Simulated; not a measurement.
# CoCl2, r2SCAN: a self-consistent calculation at fixed positions

Program: an electronic-structure code (development build), plane waves with its own PAW datasets. The cell is a known structure type with other elements put in, then strained and with its atoms displaced. It was generated, and needn't be a real material.

## Input

Lengths are in Å, energies in eV and positions fractional. Keys for the starting density, mixing and convergence are left out.

```yaml
crystal:
  lattice:
    - [1.772123, 3.107385, -0.006384]
    - [-1.769576, 3.105914, 0.01316]
    - [-0.032341, 0.006474, 5.92975]
  atoms:
    - { symbol: Co, position: [0.996892, 0.934621, 0.022378] }
    - { symbol: Cl, position: [0.324393, 0.305059, 0.221398] }
    - { symbol: Cl, position: [0.704401, 0.66218, 0.747886] }
kpoints:
  mp_grid: { grid: [6, 6, 3], shift: [0.5, 0.0, 0.0] }
magnetization:
  spin_polarized: false
scf:
  occupations: { method: fermi_dirac }
  lower_state_search: "off"
hamiltonian:
  pseudopotentials: { kind: paw }
  xc: r2scan
basis:
  ecutwfc: 500
```

## Result

- Free energy: -7299.8178 eV per cell, -2433.2726 eV per atom (its zero depends on the PAW datasets)
- Energy extrapolated to zero smearing: -7299.7237 eV per cell
- Valence electrons: 31
- k-points at the start of the run: 54
- Spin: not polarised

Electrons near each atom are the smooth valence density's integral over a sphere (radii in Å: Co 1.39, Cl 1.28). The spheres may overlap, only waves up to 11 Å⁻¹ are summed, and the values aren't ionic charges.

| Atom | Electrons |
|---|---|
| Co 1 | 16.26 |
| Cl 2 | 6.25 |
| Cl 3 | 6.15 |

Long-wave Fourier components of the smooth valence density, as its integral over the cell times exp(-iG·r), in electrons:

| h k l | d, Å | Re | Im |
|---|---|---|---|
| 0 0 1 | 5.929 | 16.2 | -1.99 |
| 1 1 0 | 3.107 | 6.59 | 5.28 |
| 1 0 0 | 3.078 | 10.0 | 0.48 |
| 0 1 0 | 3.076 | 8.49 | 4.75 |
| 0 0 2 | 2.965 | 5.37 | -4.78 |
| 1 1 1 | 2.754 | 15.5 | 3.84 |
| 1 1 -1 | 2.749 | 5.22 | 6.93 |
| 0 1 1 | 2.742 | 5.96 | 2.10 |
| 1 0 -1 | 2.741 | 17.0 | 0.94 |
| 1 0 1 | 2.722 | 6.09 | -1.48 |
| 0 1 -1 | 2.719 | 15.2 | 6.29 |
| 1 1 2 | 2.147 | 12.8 | 2.08 |
| 0 1 2 | 2.146 | 11.0 | 1.57 |
| 1 0 -2 | 2.144 | 11.5 | 2.55 |

This state isn't known to be the ground state.
